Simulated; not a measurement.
# S6Yb4, PBE: a self-consistent calculation at fixed positions

Program: an electronic-structure code (development build), plane waves with its own PAW datasets. The cell matches entry 1537313 of the Crystallography Open Database, at 0.992 times its volume per atom.

## Input

Lengths are in Å, energies in eV and positions fractional. Keys for the starting density, mixing and convergence are left out.

```yaml
crystal:
  lattice:
    - [3.159164, -5.970403, 0.0]
    - [0.0, 3.821013, -5.570084]
    - [4.062056, 5.970403, 0.0]
  atoms:
    - { symbol: S, position: [0.55, 0.75, 0.75] }
    - { symbol: S, position: [0.25, 0.05, 0.75] }
    - { symbol: S, position: [0.95, 0.45, 0.75] }
    - { symbol: S, position: [0.45, 0.25, 0.25] }
    - { symbol: S, position: [0.75, 0.95, 0.25] }
    - { symbol: S, position: [0.05, 0.55, 0.25] }
    - { symbol: Yb, position: [0.35, 0.65, 0.05] }
    - { symbol: Yb, position: [0.15, 0.85, 0.45] }
    - { symbol: Yb, position: [0.65, 0.35, 0.95] }
    - { symbol: Yb, position: [0.85, 0.15, 0.55] }
kpoints:
  mp_grid: { grid: [3, 3, 3], shift: [0.0, 0.0, 0.0] }
magnetization:
  spin_polarized: false
scf:
  occupations: { method: fermi_dirac }
  lower_state_search: "off"
hamiltonian:
  pseudopotentials: { kind: paw }
  xc: pbe
basis:
  ecutwfc: 420
```

## Result

- Free energy: -60608.9332 eV per cell, -6060.8933 eV per atom (its zero depends on the PAW datasets)
- Energy extrapolated to zero smearing: -60608.5724 eV per cell
- Valence electrons: 132
- k-points at the start of the run: 6
- Spin: not polarised

Electrons near each atom are the smooth valence density's integral over a sphere (radii in Å: S 1.32, Yb 1.40). The spheres may overlap, only waves up to 11 Å⁻¹ are summed, and the values aren't ionic charges.

| Atom | Electrons |
|---|---|
| S 1 | 5.39 |
| S 2 | 5.39 |
| S 3 | 5.39 |
| S 4 | 5.39 |
| S 5 | 5.39 |
| S 6 | 5.39 |
| Yb 7 | 22.04 |
| Yb 8 | 22.04 |
| Yb 9 | 22.04 |
| Yb 10 | 22.04 |

Long-wave Fourier components of the smooth valence density, as its integral over the cell times exp(-iG·r), in electrons:

| h k l | d, Å | Re | Im |
|---|---|---|---|
| 0 1 1 | 4.923 | -28.4 | 0.00 |
| 1 0 -1 | 4.923 | -28.4 | 0.00 |
| 1 -1 0 | 4.923 | -28.4 | 0.00 |
| 1 0 1 | 3.595 | -55.4 | 0.00 |
| 1 -1 -2 | 3.595 | -55.4 | 0.00 |
| 0 1 -1 | 3.595 | -55.4 | 0.00 |
| 1 1 0 | 3.377 | 60.6 | 0.00 |
| 2 -1 -1 | 3.377 | 60.6 | 0.00 |
| 1 -2 -1 | 3.377 | 60.6 | 0.00 |
| 0 0 2 | 3.039 | 37.1 | 0.00 |
| 1 1 1 | 2.952 | 12.9 | 0.00 |
| 1 1 -1 | 2.952 | -12.9 | 0.00 |
| 1 -2 -2 | 2.952 | -12.9 | 0.00 |
| 2 -1 0 | 2.952 | -12.9 | 0.00 |

This state isn't known to be the ground state.
